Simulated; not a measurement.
# Eu2Tl4Os4, PBE: a self-consistent calculation at fixed positions

Program: an electronic-structure code (development build), plane waves with its own PAW datasets. The cell is a known structure type with other elements put in, at an estimated volume. It was generated, and needn't be a real material.

## Input

Lengths are in Å, energies in eV and positions fractional. Keys for the starting density, mixing and convergence are left out.

```yaml
crystal:
  lattice:
    - [2.266534, 3.92575021, 7.87424096]
    - [-2.266534, 3.92575021, 0.0]
    - [2.266534, 3.92575021, -7.87424096]
  atoms:
    - { symbol: Eu, position: [0.0, 0.0, 0.0] }
    - { symbol: Eu, position: [0.5, 0.0, 0.5] }
    - { symbol: Tl, position: [0.300865, 0.33334, 0.032465] }
    - { symbol: Tl, position: [0.800865, 0.33334, 0.532465] }
    - { symbol: Tl, position: [0.199135, 0.66666, 0.467535] }
    - { symbol: Tl, position: [0.699135, 0.66666, 0.967535] }
    - { symbol: Os, position: [0.485815, 0.33334, 0.847515] }
    - { symbol: Os, position: [0.985815, 0.33334, 0.347515] }
    - { symbol: Os, position: [0.014185, 0.66666, 0.652485] }
    - { symbol: Os, position: [0.514185, 0.66666, 0.152485] }
kpoints:
  mp_grid: { grid: [3, 5, 3], shift: [0.5, 0.0, 0.5] }
magnetization:
  spin_polarized: true
scf:
  occupations: { method: methfessel_paxton, width: 0.1527 }
hamiltonian:
  pseudopotentials: { kind: paw }
  xc: pbe
basis:
  ecutwfc: 420
```

## Result

- Free energy: -108835.6649 eV per cell, -10883.5665 eV per atom (its zero depends on the PAW datasets)
- Energy extrapolated to zero smearing: -108835.6834 eV per cell
- Valence electrons: 150
- k-points at the start of the run: 23
- Spin: collinear
- Total spin moment of the cell: about 11.4 μB

Electrons near each atom are the smooth valence density's integral over a sphere (radii in Å: Eu 1.40, Tl 1.40, Os 1.40). The spheres may overlap, only waves up to 11 Å⁻¹ are summed, and the values aren't ionic charges. The spin moments are the program's own, from other spheres that don't overlap.

| Atom | Electrons | Spin moment, μB |
|---|---|---|
| Eu 1 | 14.71 | 6.86 |
| Eu 2 | 14.71 | 6.86 |
| Tl 3 | 11.52 | 0.02 |
| Tl 4 | 11.52 | 0.02 |
| Tl 5 | 11.52 | 0.02 |
| Tl 6 | 11.52 | 0.02 |
| Os 7 | 14.49 | -0.71 |
| Os 8 | 14.49 | -0.71 |
| Os 9 | 14.49 | -0.71 |
| Os 10 | 14.49 | -0.71 |

Long-wave Fourier components of the smooth valence density, as its integral over the cell times exp(-iG·r), in electrons:

| h k l | d, Å | Re | Im |
|---|---|---|---|
| 1 0 -1 | 7.874 | -12.7 | 0.00 |
| 2 0 -2 | 3.937 | -18.5 | 0.00 |
| 1 0 1 | 3.926 | -16.6 | 0.00 |
| 0 1 0 | 3.926 | -16.6 | 0.00 |
| 1 1 1 | 3.926 | -16.6 | 0.00 |
| 0 0 2 | 3.513 | 37.0 | 0.00 |
| 2 0 0 | 3.513 | 37.2 | 0.00 |
| 0 1 2 | 3.513 | 37.2 | 0.00 |
| 1 -1 -1 | 3.513 | 37.0 | 0.00 |
| 2 1 0 | 3.513 | 37.0 | 0.00 |
| 1 1 -1 | 3.513 | 37.2 | 0.00 |
| 1 0 -3 | 2.780 | 56.6 | 0.00 |
| 3 0 -1 | 2.780 | 10.1 | 0.00 |
| 1 -1 -3 | 2.780 | 10.0 | 0.00 |

This state isn't known to be the ground state.
